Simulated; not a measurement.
# TlAg2PS4, r2SCAN0: a self-consistent calculation at fixed positions

Program: an electronic-structure code (development build), plane waves with its own PAW datasets. The cell is a known structure type with other elements put in, at an estimated volume, with no exact symmetry. It was generated, and needn't be a real material.

## Input

Lengths are in Å, energies in eV and positions fractional. Keys for the starting density, mixing and convergence are left out.

```yaml
crystal:
  lattice:
    - [-3.19306211, 3.2284752, 4.07278211]
    - [3.14396932, -3.12627668, 3.94968061]
    - [3.3221244, 3.25533797, -3.98962612]
  atoms:
    - { symbol: Tl, position: [0.506475, 0.507295, 0.011225] }
    - { symbol: Ag, position: [0.75175, 0.26394, 0.499565] }
    - { symbol: Ag, position: [0.245212, 0.74491, 0.494674] }
    - { symbol: P, position: [0.007179, 0.004305, 0.002154] }
    - { symbol: S, position: [0.324942, 0.319852, 0.360962] }
    - { symbol: S, position: [0.679746, 0.03499, 0.997055] }
    - { symbol: S, position: [0.967259, 0.956418, 0.64553] }
    - { symbol: S, position: [0.049538, 0.670706, 0.002001] }
kpoints:
  mp_grid: { grid: [2, 2, 3], shift: [0, 0, 0] }
magnetization:
  spin_polarized: false
scf:
  occupations: { method: fermi_dirac, width: 0.036 }
hamiltonian:
  pseudopotentials: { kind: paw }
  xc: r2scan0
basis:
  ecutwfc: 500
```

## Result

The hybrid ran on the mesh above. Its free energy and density were then corrected to a 4×4×4 mesh, by adding the change that an r2SCAN run showed between the two meshes.

- Free energy: -31046.8321 eV per cell, -3880.8540 eV per atom (its zero depends on the PAW datasets)
- Valence electrons: 80
- k-points at the start of the run: 8
- Spin: not polarised

Electrons near each atom are the smooth valence density's integral over a sphere (radii in Å: Tl 1.40, Ag 1.40, P 1.39, S 1.32). The spheres may overlap, only waves up to 11 Å⁻¹ are summed, and the values aren't ionic charges.

| Atom | Electrons |
|---|---|
| Tl 1 | 11.18 |
| Ag 2 | 18.08 |
| Ag 3 | 18.12 |
| P 4 | 5.82 |
| S 5 | 5.61 |
| S 6 | 5.56 |
| S 7 | 5.62 |
| S 8 | 5.58 |

Long-wave Fourier components of the smooth valence density, as its integral over the cell times exp(-iG·r), in electrons:

| h k l | d, Å | Re | Im |
|---|---|---|---|
| 1 0 0 | 5.105 | -1.36 | -0.12 |
| 1 0 -1 | 5.064 | -2.05 | -0.66 |
| 0 1 0 | 5.000 | -4.04 | 0.55 |
| 0 1 -1 | 4.977 | -0.51 | -0.51 |
| 0 0 1 | 4.670 | -15.7 | -1.15 |
| 1 -1 0 | 4.486 | -16.0 | -1.18 |
| 1 1 -1 | 4.010 | -21.2 | 0.79 |
| 1 -1 1 | 3.239 | 28.4 | 1.47 |
| 1 -1 -1 | 3.231 | 28.3 | 1.44 |
| 1 1 0 | 3.056 | 33.9 | 7.53 |
| 2 0 -1 | 3.031 | 33.3 | -8.93 |
| 1 1 -2 | 3.028 | 33.6 | 7.37 |
| 0 2 -1 | 2.950 | 33.4 | -10.4 |
| 1 0 1 | 2.779 | -7.38 | 5.66 |

This state isn't known to be the ground state.
